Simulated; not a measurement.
# Sr2LuRh2, r2SCAN: a self-consistent calculation at fixed positions

Program: an electronic-structure code (development build), plane waves with its own PAW datasets. The cell is a known structure type with other elements put in, at an estimated volume. It was generated, and needn't be a real material.

## Input

Lengths are in Å, energies in eV and positions fractional. Keys for the starting density, mixing and convergence are left out.

```yaml
crystal:
  lattice:
    - [0.0, 4.43659689, 0.0]
    - [4.43659689, 0.0, 0.0]
    - [2.21829845, 2.21829845, -5.44466316]
  atoms:
    - { symbol: Sr, position: [0.362, 0.362, 0.276] }
    - { symbol: Sr, position: [0.638, 0.638, 0.724] }
    - { symbol: Lu, position: [0.0, 0.0, 0.0] }
    - { symbol: Rh, position: [0.75, 0.25, 0.5] }
    - { symbol: Rh, position: [0.25, 0.75, 0.5] }
kpoints:
  mp_grid: { grid: [5, 5, 4], shift: [0.5, 0.5, 0.5] }
magnetization:
  spin_polarized: false
scf:
  occupations: { method: gaussian, width: 0.0112 }
  lower_state_search: "off"
hamiltonian:
  pseudopotentials: { kind: paw }
  xc: r2scan
basis:
  ecutwfc: 500
```

## Result

- Free energy: -34681.1244 eV per cell, -6936.2249 eV per atom (its zero depends on the PAW datasets)
- Energy extrapolated to zero smearing: -34681.1244 eV per cell
- Valence electrons: 79
- k-points at the start of the run: 30
- Spin: not polarised

Electrons near each atom are the smooth valence density's integral over a sphere (radii in Å: Sr 1.40, Lu 1.40, Rh 1.40). The spheres may overlap, only waves up to 11 Å⁻¹ are summed, and the values aren't ionic charges.

| Atom | Electrons |
|---|---|
| Sr 1 | 8.65 |
| Sr 2 | 8.65 |
| Lu 3 | 22.70 |
| Rh 4 | 16.52 |
| Rh 5 | 16.52 |

Long-wave Fourier components of the smooth valence density, as its integral over the cell times exp(-iG·r), in electrons:

| h k l | d, Å | Re | Im |
|---|---|---|---|
| 0 0 1 | 5.445 | -10.3 | 0.00 |
| 0 1 0 | 4.109 | 11.7 | 0.00 |
| 0 1 1 | 4.109 | 11.7 | 0.00 |
| 1 0 0 | 4.109 | 11.7 | 0.00 |
| 1 0 1 | 4.109 | 11.7 | 0.00 |
| 1 1 1 | 3.137 | 4.76 | 0.00 |
| 1 -1 0 | 3.137 | 4.73 | 0.00 |
| 0 1 2 | 2.809 | 23.8 | 0.00 |
| 0 1 -1 | 2.809 | 23.8 | 0.00 |
| 1 0 2 | 2.809 | 23.8 | 0.00 |
| 1 0 -1 | 2.809 | 23.8 | 0.00 |
| 0 0 2 | 2.722 | 28.0 | 0.00 |
| 1 1 0 | 2.718 | 34.4 | 0.00 |
| 1 1 2 | 2.718 | 34.4 | 0.00 |

This state isn't known to be the ground state.
